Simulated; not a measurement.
# CsMg2S2, PBEsol with spin-orbit coupling: a self-consistent calculation at fixed positions

Program: an electronic-structure code (development build), plane waves with its own PAW datasets. The cell is a known structure type with other elements put in, at an estimated volume. It was generated, and needn't be a real material.

## Input

Lengths are in Å, energies in eV and positions fractional. Keys for the starting density, mixing and convergence are left out.

```yaml
crystal:
  lattice:
    - [0.0, 4.236171, 0.0]
    - [4.236171, 0.0, 0.0]
    - [2.118085, 2.118085, -7.347141]
  atoms:
    - { symbol: Cs, position: [0.0, 0.0, 0.0] }
    - { symbol: Mg, position: [0.75, 0.25, 0.5] }
    - { symbol: Mg, position: [0.25, 0.75, 0.5] }
    - { symbol: S, position: [0.3362, 0.3362, 0.3276] }
    - { symbol: S, position: [0.6638, 0.6638, 0.6724] }
kpoints:
  mp_grid: { grid: [5, 5, 3], shift: [0.0, 0.0, 0.0] }
magnetization:
  noncollinear: true
  spin_orbit: true
scf:
  occupations: { method: fermi_dirac }
hamiltonian:
  pseudopotentials: { kind: paw_fr }
  xc: pbesol
basis:
  ecutwfc: 420
```

## Result

- Free energy: -11188.9505 eV per cell, -2237.7901 eV per atom (its zero depends on the PAW datasets)
- Energy extrapolated to zero smearing: -11188.9130 eV per cell
- Valence electrons: 41
- k-points at the start of the run: 24
- Spin: spinor wavefunctions, with every site's spin moment under 0.01 μB

Electrons near each atom are the smooth valence density's integral over a sphere (radii in Å: Cs 1.40, Mg 1.40, S 1.32). The spheres may overlap, only waves up to 11 Å⁻¹ are summed, and the values aren't ionic charges.

| Atom | Electrons |
|---|---|
| Cs 1 | 6.69 |
| Mg 2 | 9.20 |
| Mg 3 | 9.20 |
| S 4 | 5.40 |
| S 5 | 5.40 |

Long-wave Fourier components of the smooth valence density, as its integral over the cell times exp(-iG·r), in electrons:

| h k l | d, Å | Re | Im |
|---|---|---|---|
| 0 0 1 | 7.347 | -16.1 | 0.00 |
| 0 1 0 | 4.070 | 0.71 | 0.00 |
| 1 0 0 | 4.070 | 0.71 | 0.00 |
| 0 1 1 | 4.070 | 0.71 | 0.00 |
| 1 0 1 | 4.070 | 0.71 | 0.00 |
| 0 0 2 | 3.674 | 15.6 | 0.00 |
| 0 1 2 | 3.204 | 9.24 | 0.00 |
| 0 1 -1 | 3.204 | 9.23 | 0.00 |
| 1 0 2 | 3.204 | 9.24 | 0.00 |
| 1 0 -1 | 3.204 | 9.23 | 0.00 |
| 1 1 1 | 2.995 | -5.74 | 0.00 |
| 1 -1 0 | 2.995 | -5.74 | 0.00 |
| 1 1 2 | 2.774 | 14.0 | 0.00 |
| 1 1 0 | 2.774 | 14.0 | 0.00 |

This state isn't known to be the ground state.
